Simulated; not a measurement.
# Ni2Br2F6, a composed functional: a self-consistent calculation at fixed positions

Program: an electronic-structure code (development build), plane waves with its own PAW datasets. The cell is a known structure type with other elements put in, then strained and with its atoms displaced. It was generated, and needn't be a real material.

## Input

Lengths are in Å, energies in eV and positions fractional. Keys for the starting density, mixing and convergence are left out.

```yaml
crystal:
  lattice:
    - [2.89367, 5.006554, -0.00222]
    - [-2.898851, 5.009545, -0.001991]
    - [-0.000192, -0.002037, 4.857771]
  atoms:
    - { symbol: Ni, position: [0.001283, 0.993534, 0.994463] }
    - { symbol: Ni, position: [0.006371, 0.997985, 0.504445] }
    - { symbol: Br, position: [0.345109, 0.326224, 0.730398] }
    - { symbol: Br, position: [0.673619, 0.675943, 0.260659] }
    - { symbol: F, position: [0.864647, 0.85673, 0.262129] }
    - { symbol: F, position: [0.141369, 0.722222, 0.739688] }
    - { symbol: F, position: [0.274601, 0.871964, 0.249181] }
    - { symbol: F, position: [0.145365, 0.14685, 0.746321] }
    - { symbol: F, position: [0.856638, 0.284491, 0.238452] }
    - { symbol: F, position: [0.715733, 0.153725, 0.755872] }
kpoints:
  mp_grid: { grid: [4, 4, 4], shift: [0.0, 0.5, 0.5] }
magnetization:
  spin_polarized: false
scf:
  occupations: { method: fermi_dirac }
  lower_state_search: "off"
hamiltonian:
  pseudopotentials: { kind: paw }
  xc: { exchange: { pbe: 0.54, rpbe: 0.46 }, correlation: pbe }
basis:
  ecutwfc: 420
```

## Result

- Free energy: -22096.3899 eV per cell, -2209.6390 eV per atom (its zero depends on the PAW datasets)
- Energy extrapolated to zero smearing: -22096.2897 eV per cell
- Valence electrons: 92
- k-points at the start of the run: 32
- Spin: not polarised

Electrons near each atom are the smooth valence density's integral over a sphere (radii in Å: Ni 1.38, Br 1.40, F 0.96). The spheres may overlap, only waves up to 11 Å⁻¹ are summed, and the values aren't ionic charges.

| Atom | Electrons |
|---|---|
| Ni 1 | 19.06 |
| Ni 2 | 19.20 |
| Br 3 | 6.59 |
| Br 4 | 6.50 |
| F 5 | 6.83 |
| F 6 | 6.83 |
| F 7 | 6.81 |
| F 8 | 6.80 |
| F 9 | 6.78 |
| F 10 | 6.83 |

Long-wave Fourier components of the smooth valence density, as its integral over the cell times exp(-iG·r), in electrons:

| h k l | d, Å | Re | Im |
|---|---|---|---|
| 0 1 0 | 5.017 | 40.7 | 0.20 |
| 1 0 0 | 5.012 | 40.5 | -0.78 |
| 1 1 0 | 5.008 | 40.2 | -0.05 |
| 0 0 1 | 4.858 | -1.22 | 0.95 |
| 0 1 -1 | 3.490 | -12.7 | -0.91 |
| 0 1 1 | 3.489 | 12.8 | -0.30 |
| 1 0 -1 | 3.489 | -12.5 | 1.16 |
| 1 1 -1 | 3.488 | 12.9 | -1.49 |
| 1 0 1 | 3.487 | 12.4 | 1.19 |
| 1 1 1 | 3.485 | -11.6 | 1.28 |
| 1 -1 0 | 2.896 | 23.8 | -3.14 |
| 1 2 0 | 2.894 | 23.5 | -0.15 |
| 2 1 0 | 2.891 | 23.9 | -0.45 |
| 0 2 0 | 2.508 | 9.13 | 2.06 |

This state isn't known to be the ground state.
